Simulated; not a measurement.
# K2Se8Mo2Si2, r2SCAN: a self-consistent calculation at fixed positions

Program: an electronic-structure code (development build), plane waves with its own PAW datasets. The cell is a known structure type with other elements put in, then strained and with its atoms displaced. It was generated, and needn't be a real material.

## Input

Lengths are in Å, energies in eV and positions fractional. Keys for the starting density, mixing and convergence are left out.

```yaml
crystal:
  lattice:
    - [6.415406, -0.027184, 0.136002]
    - [-0.027478, 6.396225, 0.116098]
    - [-2.399334, 0.156659, 8.257912]
  atoms:
    - { symbol: K, position: [0.722536, 0.263988, 0.927692] }
    - { symbol: K, position: [0.229329, 0.720671, 0.066822] }
    - { symbol: Se, position: [0.974487, 0.027214, 0.272835] }
    - { symbol: Se, position: [0.02178, 0.523631, 0.724978] }
    - { symbol: Se, position: [0.023821, 0.996268, 0.763844] }
    - { symbol: Se, position: [0.033958, 0.505597, 0.282543] }
    - { symbol: Mo, position: [0.781269, 0.211966, 0.469924] }
    - { symbol: Mo, position: [0.259956, 0.783193, 0.564259] }
    - { symbol: Si, position: [0.238738, 0.244047, 0.313457] }
    - { symbol: Si, position: [0.750883, 0.782918, 0.677213] }
    - { symbol: Se, position: [0.406956, 0.256176, 0.170283] }
    - { symbol: Se, position: [0.590953, 0.746538, 0.850761] }
    - { symbol: Se, position: [0.38041, 0.243062, 0.524447] }
    - { symbol: Se, position: [0.575991, 0.718048, 0.442528] }
kpoints:
  mp_grid: { grid: [3, 3, 2], shift: [0.5, 0.5, 0.0] }
magnetization:
  spin_polarized: false
scf:
  occupations: { method: fermi_dirac, width: 0.0368 }
  lower_state_search: "off"
hamiltonian:
  pseudopotentials: { kind: paw }
  xc: r2scan
basis:
  ecutwfc: 500
```

## Result

- Free energy: -58121.1090 eV per cell, -4151.5078 eV per atom (its zero depends on the PAW datasets)
- Energy extrapolated to zero smearing: -58121.0885 eV per cell
- Valence electrons: 182
- k-points at the start of the run: 10
- Spin: not polarised

Electrons near each atom are the smooth valence density's integral over a sphere (radii in Å: K 1.40, Se 1.40, Mo 1.40, Si 1.40). The spheres may overlap, only waves up to 11 Å⁻¹ are summed, and the values aren't ionic charges.

| Atom | Electrons |
|---|---|
| K 1 | 7.84 |
| K 2 | 7.89 |
| Se 3 | 15.26 |
| Se 4 | 15.07 |
| Se 5 | 15.17 |
| Se 6 | 15.28 |
| Mo 7 | 12.15 |
| Mo 8 | 12.22 |
| Si 9 | 6.26 |
| Si 10 | 4.42 |
| Se 11 | 15.56 |
| Se 12 | 15.35 |
| Se 13 | 15.61 |
| Se 14 | 15.28 |

Long-wave Fourier components of the smooth valence density, as its integral over the cell times exp(-iG·r), in electrons:

| h k l | d, Å | Re | Im |
|---|---|---|---|
| 0 0 1 | 8.303 | -31.5 | -1.12 |
| 0 1 0 | 6.393 | 0.68 | 0.14 |
| 1 0 0 | 6.199 | 10.9 | -8.59 |
| 1 0 -1 | 5.727 | 12.0 | 1.63 |
| 0 1 1 | 5.156 | -26.5 | 5.64 |
| 0 1 -1 | 4.980 | 24.4 | 0.39 |
| 1 1 0 | 4.453 | 2.62 | 2.29 |
| 1 -1 0 | 4.447 | 3.12 | 6.70 |
| 1 0 1 | 4.447 | -7.55 | 5.82 |
| 1 -1 -1 | 4.316 | 3.26 | 0.71 |
| 1 1 -1 | 4.217 | -11.9 | 1.73 |
| 0 0 2 | 4.151 | -16.5 | 9.70 |
| 1 0 -2 | 3.954 | -19.2 | 3.16 |
| 1 1 1 | 3.686 | 17.4 | 6.62 |

This state isn't known to be the ground state.
